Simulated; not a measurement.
# Ti2B2O6, a composed functional +U: a self-consistent calculation at fixed positions

Program: an electronic-structure code (development build), plane waves with its own PAW datasets. The cell is a known structure type with other elements put in, at an estimated volume. It was generated, and needn't be a real material.

## Input

Lengths are in Å, energies in eV and positions fractional. Keys for the starting density, mixing and convergence are left out.

```yaml
crystal:
  lattice:
    - [2.22009524, 3.84531119, 0.0]
    - [-2.22009524, 3.84531119, 0.0]
    - [0.0, -2.56354079, 4.59769409]
  atoms:
    - { symbol: Ti, position: [0.0, 0.0, 0.0] }
    - { symbol: Ti, position: [0.5, 0.5, 0.5] }
    - { symbol: B, position: [0.25, 0.25, 0.75] }
    - { symbol: B, position: [0.75, 0.75, 0.25] }
    - { symbol: O, position: [0.55172, 0.94828, 0.75] }
    - { symbol: O, position: [0.25, 0.55172, 0.75] }
    - { symbol: O, position: [0.94828, 0.25, 0.75] }
    - { symbol: O, position: [0.44828, 0.05172, 0.25] }
    - { symbol: O, position: [0.75, 0.44828, 0.25] }
    - { symbol: O, position: [0.05172, 0.75, 0.25] }
kpoints:
  mp_grid: { grid: [5, 5, 4], shift: [0.0, 0.0, 0.5] }
magnetization:
  spin_polarized: false
scf:
  occupations: { method: gaussian, width: 0.019 }
  lower_state_search: "off"
hamiltonian:
  pseudopotentials: { kind: paw }
  xc:
    exchange: { pbe: { weight: 1.0, kappa: 0.451, mu: 0.1729 } }
    correlation: pbesol
  hubbard:
    projectors: all-electron-ortho-atomic
    sites: [{ species: Ti, l: d, u_eff: 3.33 }]
total_charge: 2
basis:
  ecutwfc: 420
```

## Result

- Free energy: -8691.2068 eV per cell, -869.1207 eV per atom (its zero depends on the PAW datasets)
- Energy extrapolated to zero smearing: -8691.2068 eV per cell
- Valence electrons: 64
- k-points at the start of the run: 30
- Spin: not polarised

Electrons near each atom are the smooth valence density's integral over a sphere (radii in Å: Ti 1.40, B 1.15, O 0.95). The spheres may overlap, only waves up to 11 Å⁻¹ are summed, and the values aren't ionic charges.

| Atom | Electrons |
|---|---|
| Ti 1 | 11.82 |
| Ti 2 | 11.82 |
| B 3 | 5.71 |
| B 4 | 5.71 |
| O 5 | 5.96 |
| O 6 | 5.96 |
| O 7 | 5.96 |
| O 8 | 5.96 |
| O 9 | 5.96 |
| O 10 | 5.96 |

Eigenvalues of the Hubbard occupation matrices (for one spin):

- Ti 1 3d: 0.10 0.10 0.14 0.29 0.29
- Ti 2 3d: 0.10 0.10 0.14 0.29 0.29

Long-wave Fourier components of the smooth valence density, as its integral over the cell times exp(-iG·r), in electrons:

| h k l | d, Å | Re | Im |
|---|---|---|---|
| 0 1 -1 | 3.358 | 9.06 | 0.00 |
| 1 0 -1 | 3.358 | 9.06 | 0.00 |
| 1 1 0 | 3.358 | 9.06 | 0.00 |
| 1 1 -2 | 2.567 | 17.0 | 0.00 |
| 0 1 1 | 2.567 | 17.0 | 0.00 |
| 1 0 1 | 2.567 | 17.0 | 0.00 |
| 0 0 2 | 2.299 | -12.2 | 0.00 |
| 1 2 -1 | 2.220 | 1.92 | 0.00 |
| 1 -1 0 | 2.220 | 1.92 | 0.00 |
| 2 1 -1 | 2.220 | 1.92 | 0.00 |
| 1 2 -2 | 1.999 | 15.4 | 0.00 |
| 2 1 -2 | 1.999 | -15.4 | 0.00 |
| 1 -1 1 | 1.999 | -15.4 | 0.00 |
| 1 -1 -1 | 1.999 | 15.4 | 0.00 |

This state isn't known to be the ground state.
